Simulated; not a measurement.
# Cd2C2O6, PBE: a self-consistent calculation at fixed positions

Program: an electronic-structure code (development build), plane waves with its own PAW datasets. The cell is strained, with displaced atoms. It was generated, and needn't be a real material.

## Input

Lengths are in Å, energies in eV and positions fractional. Keys for the starting density, mixing and convergence are left out.

```yaml
crystal:
  lattice:
    - [2.499126, 4.328445, 8.1e-05]
    - [-2.505651, 4.332212, -0.002378]
    - [-2.500761, 1.443859, 5.536817]
  atoms:
    - { symbol: Cd, position: [0.972438, 0.994286, 0.991091] }
    - { symbol: Cd, position: [0.492646, 0.999121, 0.49162] }
    - { symbol: C, position: [0.266987, 0.510247, 0.738514] }
    - { symbol: C, position: [0.753005, 0.482947, 0.281873] }
    - { symbol: O, position: [0.495224, 0.259463, 0.742968] }
    - { symbol: O, position: [0.267839, 0.764353, 0.73534] }
    - { symbol: O, position: [0.982516, 0.523156, 0.721508] }
    - { symbol: O, position: [0.540784, 0.722868, 0.270213] }
    - { symbol: O, position: [0.705829, 0.273763, 0.231388] }
    - { symbol: O, position: [0.048915, 0.453348, 0.258618] }
kpoints:
  mp_grid: { grid: [4, 5, 3], shift: [0.5, 0.0, 0.5] }
magnetization:
  spin_polarized: false
scf:
  occupations: { method: fermi_dirac, width: 0.0128 }
  lower_state_search: "off"
hamiltonian:
  pseudopotentials: { kind: paw }
  xc: pbe
basis:
  ecutwfc: 420
```

## Result

- Free energy: -20411.7285 eV per cell, -2041.1729 eV per atom (its zero depends on the PAW datasets)
- Energy extrapolated to zero smearing: -20411.7285 eV per cell
- Valence electrons: 84
- k-points at the start of the run: 30
- Spin: not polarised

Electrons near each atom are the smooth valence density's integral over a sphere (radii in Å: Cd 1.40, C 1.06, O 0.95). The spheres may overlap, only waves up to 11 Å⁻¹ are summed, and the values aren't ionic charges.

| Atom | Electrons |
|---|---|
| Cd 1 | 18.46 |
| Cd 2 | 18.76 |
| C 3 | 6.10 |
| C 4 | 6.23 |
| O 5 | 6.11 |
| O 6 | 5.98 |
| O 7 | 5.80 |
| O 8 | 6.25 |
| O 9 | 5.89 |
| O 10 | 5.80 |

Long-wave Fourier components of the smooth valence density, as its integral over the cell times exp(-iG·r), in electrons:

| h k l | d, Å | Re | Im |
|---|---|---|---|
| 0 0 1 | 5.538 | -3.00 | 0.08 |
| 0 1 1 | 4.194 | -0.97 | 0.67 |
| 1 0 0 | 4.191 | -2.48 | 2.03 |
| 1 1 0 | 4.191 | -0.18 | 2.36 |
| 0 1 0 | 3.846 | 14.3 | -0.26 |
| 1 0 -1 | 3.839 | 16.0 | 1.81 |
| 1 1 1 | 3.839 | 18.0 | 7.23 |
| 1 0 1 | 2.999 | 38.1 | 5.31 |
| 1 1 -1 | 2.998 | 39.3 | 2.06 |
| 0 1 2 | 2.998 | 38.8 | 4.84 |
| 0 0 2 | 2.769 | -3.10 | 1.15 |
| 0 1 -1 | 2.639 | 3.31 | -2.21 |
| 1 1 2 | 2.636 | 1.55 | 1.08 |
| 1 0 -2 | 2.636 | 2.72 | 2.95 |

This state isn't known to be the ground state.
